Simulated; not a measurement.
# Se4Cl4Hg6, PBE: a self-consistent calculation at fixed positions

Program: an electronic-structure code (development build), plane waves with its own PAW datasets. The cell is strained, with displaced atoms. It was generated, and needn't be a real material.

## Input

Lengths are in Å, energies in eV and positions fractional. Keys for the starting density, mixing and convergence are left out.

```yaml
crystal:
  lattice:
    - [-4.230326, 4.505347, 4.555717]
    - [4.073665, -4.378531, 4.27224]
    - [4.511567, 4.659772, -4.428902]
  atoms:
    - { symbol: Se, position: [0.534769, 0.551838, 0.549104] }
    - { symbol: Se, position: [0.50876, 0.005414, 0.97487] }
    - { symbol: Se, position: [0.934042, 0.495409, 0.987271] }
    - { symbol: Se, position: [0.994926, 0.939023, 0.499198] }
    - { symbol: Cl, position: [0.031759, 0.0305, 0.031574] }
    - { symbol: Cl, position: [0.499744, 0.013168, 0.477166] }
    - { symbol: Cl, position: [0.494265, 0.487995, 0.001187] }
    - { symbol: Cl, position: [0.021357, 0.470056, 0.494076] }
    - { symbol: Hg, position: [0.243343, 0.555752, 0.3051] }
    - { symbol: Hg, position: [0.752002, 0.9571, 0.210843] }
    - { symbol: Hg, position: [0.32873, 0.253327, 0.552377] }
    - { symbol: Hg, position: [0.198033, 0.77279, 0.951887] }
    - { symbol: Hg, position: [0.568324, 0.325379, 0.282] }
    - { symbol: Hg, position: [0.934715, 0.20364, 0.75314] }
kpoints:
  mp_grid: { grid: [3, 3, 3], shift: [0.0, 0.5, 0.5] }
magnetization:
  spin_polarized: false
scf:
  occupations: { method: fermi_dirac }
  lower_state_search: "off"
hamiltonian:
  pseudopotentials: { kind: paw }
  xc: pbe
basis:
  ecutwfc: 420
```

## Result

- Free energy: -109078.5828 eV per cell, -7791.3273 eV per atom (its zero depends on the PAW datasets)
- Energy extrapolated to zero smearing: -109078.5828 eV per cell
- Valence electrons: 212
- k-points at the start of the run: 14
- Spin: not polarised

Electrons near each atom are the smooth valence density's integral over a sphere (radii in Å: Se 1.40, Cl 1.28, Hg 1.40). The spheres may overlap, only waves up to 11 Å⁻¹ are summed, and the values aren't ionic charges.

| Atom | Electrons |
|---|---|
| Se 1 | 15.43 |
| Se 2 | 15.26 |
| Se 3 | 15.21 |
| Se 4 | 15.04 |
| Cl 5 | 6.22 |
| Cl 6 | 6.24 |
| Cl 7 | 6.19 |
| Cl 8 | 6.20 |
| Hg 9 | 18.58 |
| Hg 10 | 18.63 |
| Hg 11 | 18.72 |
| Hg 12 | 18.67 |
| Hg 13 | 18.74 |
| Hg 14 | 18.75 |

Long-wave Fourier components of the smooth valence density, as its integral over the cell times exp(-iG·r), in electrons:

| h k l | d, Å | Re | Im |
|---|---|---|---|
| 0 0 1 | 6.464 | -4.29 | -17.2 |
| 1 0 0 | 6.447 | -2.64 | -10.0 |
| 1 0 -1 | 6.264 | 5.38 | -13.7 |
| 0 1 -1 | 6.257 | 2.79 | 16.8 |
| 1 -1 0 | 6.062 | -2.64 | 9.67 |
| 0 1 0 | 6.034 | -0.74 | -16.0 |
| 1 -1 1 | 4.574 | -52.3 | -0.81 |
| 1 1 -1 | 4.410 | -53.7 | -10.8 |
| 1 -1 -1 | 4.284 | -54.6 | -0.62 |
| 1 0 1 | 3.766 | 19.0 | 28.3 |
| 0 1 -2 | 3.740 | 12.9 | 32.0 |
| 1 0 -2 | 3.657 | -15.3 | -32.5 |
| 1 1 -2 | 3.655 | -14.8 | -27.8 |
| 2 -1 0 | 3.650 | -21.1 | 27.1 |

This state isn't known to be the ground state.
